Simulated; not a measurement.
# ThS, a composed functional: a self-consistent calculation at fixed positions

Program: an electronic-structure code (development build), plane waves with its own PAW datasets. The cell is a known structure type with other elements put in, at an estimated volume. It was generated, and needn't be a real material.

## Input

Lengths are in Å, energies in eV and positions fractional. Keys for the starting density, mixing and convergence are left out.

```yaml
crystal:
  lattice:
    - [0.0, 2.810215, 2.810215]
    - [2.810215, 0.0, 2.810215]
    - [2.810215, 2.810215, 0.0]
  atoms:
    - { symbol: Th, position: [0.5, 0.5, 0.5] }
    - { symbol: S, position: [0.0, 0.0, 0.0] }
kpoints:
  mp_grid: { grid: [6, 6, 6], shift: [0.0, 0.0, 0.0] }
magnetization:
  spin_polarized: false
scf:
  occupations: { method: gaussian, width: 0.0235 }
  lower_state_search: "off"
hamiltonian:
  pseudopotentials: { kind: paw }
  xc: { exchange: { slater: 0.11, pbe: 0.89 }, correlation: pbe }
basis:
  ecutwfc: 420
```

## Result

- Free energy: -14082.5727 eV per cell, -7041.2863 eV per atom (its zero depends on the PAW datasets)
- Energy extrapolated to zero smearing: -14082.5716 eV per cell
- Valence electrons: 18
- k-points at the start of the run: 16
- Spin: not polarised

Electrons near each atom are the smooth valence density's integral over a sphere (radii in Å: Th 1.40, S 1.32). The spheres may overlap, only waves up to 11 Å⁻¹ are summed, and the values aren't ionic charges.

| Atom | Electrons |
|---|---|
| Th 1 | 8.68 |
| S 2 | 5.65 |

Long-wave Fourier components of the smooth valence density, as its integral over the cell times exp(-iG·r), in electrons:

| h k l | d, Å | Re | Im |
|---|---|---|---|
| 0 0 1 | 3.245 | -1.48 | 0.00 |
| 0 1 0 | 3.245 | -1.48 | 0.00 |
| 1 0 0 | 3.245 | -1.48 | 0.00 |
| 1 1 1 | 3.245 | -1.48 | 0.00 |
| 0 1 1 | 2.810 | 5.62 | 0.00 |
| 1 0 1 | 2.810 | 5.62 | 0.00 |
| 1 1 0 | 2.810 | 5.62 | 0.00 |
| 0 1 -1 | 1.987 | 1.81 | 0.00 |
| 1 0 -1 | 1.987 | 1.81 | 0.00 |
| 1 1 2 | 1.987 | 1.81 | 0.00 |
| 1 2 1 | 1.987 | 1.81 | 0.00 |
| 1 -1 0 | 1.987 | 1.81 | 0.00 |
| 2 1 1 | 1.987 | 1.81 | 0.00 |
| 0 1 2 | 1.695 | -0.03 | 0.00 |

This state isn't known to be the ground state.
